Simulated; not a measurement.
# NiOClH2, r2SCAN: a self-consistent calculation at fixed positions

Program: an electronic-structure code (development build), plane waves with its own PAW datasets. The cell is a crystal's, with a point defect. It was generated, and needn't be a real material.

## Input

Lengths are in Å, energies in eV and positions fractional. Keys for the starting density, mixing and convergence are left out.

```yaml
crystal:
  lattice:
    - [3.647678, -0.018496, -0.02071]
    - [-1.839857, 3.087509, 0.103078]
    - [-0.030507, 0.157718, 5.025505]
  atoms:
    - { symbol: Ni, position: [0.006945, 0.00651, 0.998084] }
    - { symbol: O, position: [0.331227, 0.657333, 0.189137] }
    - { symbol: Cl, position: [0.657896, 0.349899, 0.779365] }
    - { symbol: H, position: [0.311626, 0.662829, 0.466398] }
    - { symbol: H, position: [0.684828, 0.362041, 0.541212] }
kpoints:
  mp_grid: { grid: [6, 6, 4], shift: [0.5, 0.0, 0.5] }
magnetization:
  spin_polarized: false
scf:
  occupations: { method: fermi_dirac }
  lower_state_search: "off"
hamiltonian:
  pseudopotentials: { kind: paw }
  xc: r2scan
basis:
  ecutwfc: 500
```

## Result

- Free energy: -7525.2729 eV per cell, -1505.0546 eV per atom (its zero depends on the PAW datasets)
- Energy extrapolated to zero smearing: -7525.1931 eV per cell
- Valence electrons: 33
- k-points at the start of the run: 72
- Spin: not polarised

Electrons near each atom are the smooth valence density's integral over a sphere (radii in Å: Ni 1.38, O 0.95, Cl 1.28, H 0.66). The spheres may overlap, only waves up to 11 Å⁻¹ are summed, and the values aren't ionic charges.

| Atom | Electrons |
|---|---|
| Ni 1 | 17.40 |
| O 2 | 5.47 |
| Cl 3 | 6.59 |
| H 4 | 0.52 |
| H 5 | 0.89 |

Long-wave Fourier components of the smooth valence density, as its integral over the cell times exp(-iG·r), in electrons:

| h k l | d, Å | Re | Im |
|---|---|---|---|
| 0 0 1 | 5.018 | 17.6 | 0.39 |
| 1 -1 0 | 3.150 | 9.95 | 0.58 |
| 1 0 0 | 3.123 | 9.25 | -1.57 |
| 0 1 0 | 3.074 | 8.58 | 0.38 |
| 1 -1 -1 | 2.719 | 6.23 | -0.02 |
| 0 1 1 | 2.696 | 18.1 | 0.88 |
| 1 0 1 | 2.678 | 6.33 | -1.01 |
| 1 0 -1 | 2.627 | 17.9 | -1.98 |
| 1 -1 1 | 2.620 | 18.4 | 1.82 |
| 0 1 -1 | 2.552 | 6.67 | -0.30 |
| 0 0 2 | 2.509 | 7.85 | -1.49 |
| 0 1 2 | 2.005 | 14.1 | 0.13 |
| 1 -1 -2 | 2.003 | 9.85 | -1.78 |
| 1 0 2 | 1.977 | 10.2 | 1.34 |

This state isn't known to be the ground state.
